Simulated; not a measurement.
# C4Li4, r2SCAN: a self-consistent calculation at fixed positions

Program: an electronic-structure code (development build), plane waves with its own PAW datasets. The cell is a slab in vacuum. It was generated, and needn't be a real material.

## Input

Lengths are in Å, energies in eV and positions fractional. Keys for the starting density, mixing and convergence are left out.

```yaml
crystal:
  lattice:
    - [4.024563, 0.0, 0.0]
    - [-1.173348, -3.955696, 0.0]
    - [0.0, 0.0, 21.29249259]
  atoms:
    - { symbol: C, position: [0.979928, 0.287592, 0.4286931] }
    - { symbol: C, position: [0.701934, 0.566441, 0.56870995] }
    - { symbol: C, position: [0.734136, 0.026937, 0.42547252] }
    - { symbol: C, position: [0.45086, 0.296546, 0.57061947] }
    - { symbol: Li, position: [0.52221, 0.485008, 0.46362681] }
    - { symbol: Li, position: [0.214694, 0.744982, 0.60079827] }
    - { symbol: Li, position: [0.192051, 0.842765, 0.39920174] }
    - { symbol: Li, position: [0.887117, 0.100453, 0.53744] }
kpoints:
  mp_grid: { grid: [5, 5, 1], shift: [0.0, 0.0, 0.0] }
magnetization:
  spin_polarized: false
scf:
  occupations: { method: fermi_dirac }
  lower_state_search: "off"
hamiltonian:
  pseudopotentials: { kind: paw }
  xc: r2scan
efield:
  axis: 3
  dipole_correction: true
basis:
  ecutwfc: 500
```

## Result

- Free energy: -1826.9697 eV per cell, -228.3712 eV per atom (its zero depends on the PAW datasets)
- Energy extrapolated to zero smearing: -1826.9697 eV per cell
- Valence electrons: 28
- k-points at the start of the run: 13
- Spin: not polarised

Electrons near each atom are the smooth valence density's integral over a sphere (radii in Å: C 1.06, Li 1.40). The spheres may overlap, only waves up to 11 Å⁻¹ are summed, and the values aren't ionic charges.

| Atom | Electrons |
|---|---|
| C 1 | 4.27 |
| C 2 | 4.21 |
| C 3 | 4.28 |
| C 4 | 4.18 |
| Li 5 | 2.88 |
| Li 6 | 2.78 |
| Li 7 | 2.79 |
| Li 8 | 2.91 |

Long-wave Fourier components of the smooth valence density, as its integral over the cell times exp(-iG·r), in electrons:

| h k l | d, Å | Re | Im |
|---|---|---|---|
| 0 0 1 | 21.293 | -24.9 | -0.14 |
| 0 0 2 | 10.646 | 16.5 | 0.18 |
| 0 0 3 | 7.098 | -5.74 | -0.07 |
| 0 0 4 | 5.323 | -4.13 | -0.16 |
| 0 0 5 | 4.258 | 10.6 | 0.42 |
| 0 1 0 | 3.956 | -0.67 | -2.72 |
| 0 1 1 | 3.889 | 0.06 | 0.49 |
| 0 1 -1 | 3.889 | 1.46 | 5.16 |
| 1 0 0 | 3.858 | -0.36 | 3.01 |
| 1 0 1 | 3.797 | 0.94 | -5.10 |
| 1 0 -1 | 3.797 | -0.02 | -1.11 |
| 0 1 2 | 3.708 | 0.18 | 0.78 |
| 0 1 -2 | 3.708 | -2.13 | -6.83 |
| 1 0 2 | 3.627 | -1.44 | 6.59 |

This state isn't known to be the ground state.
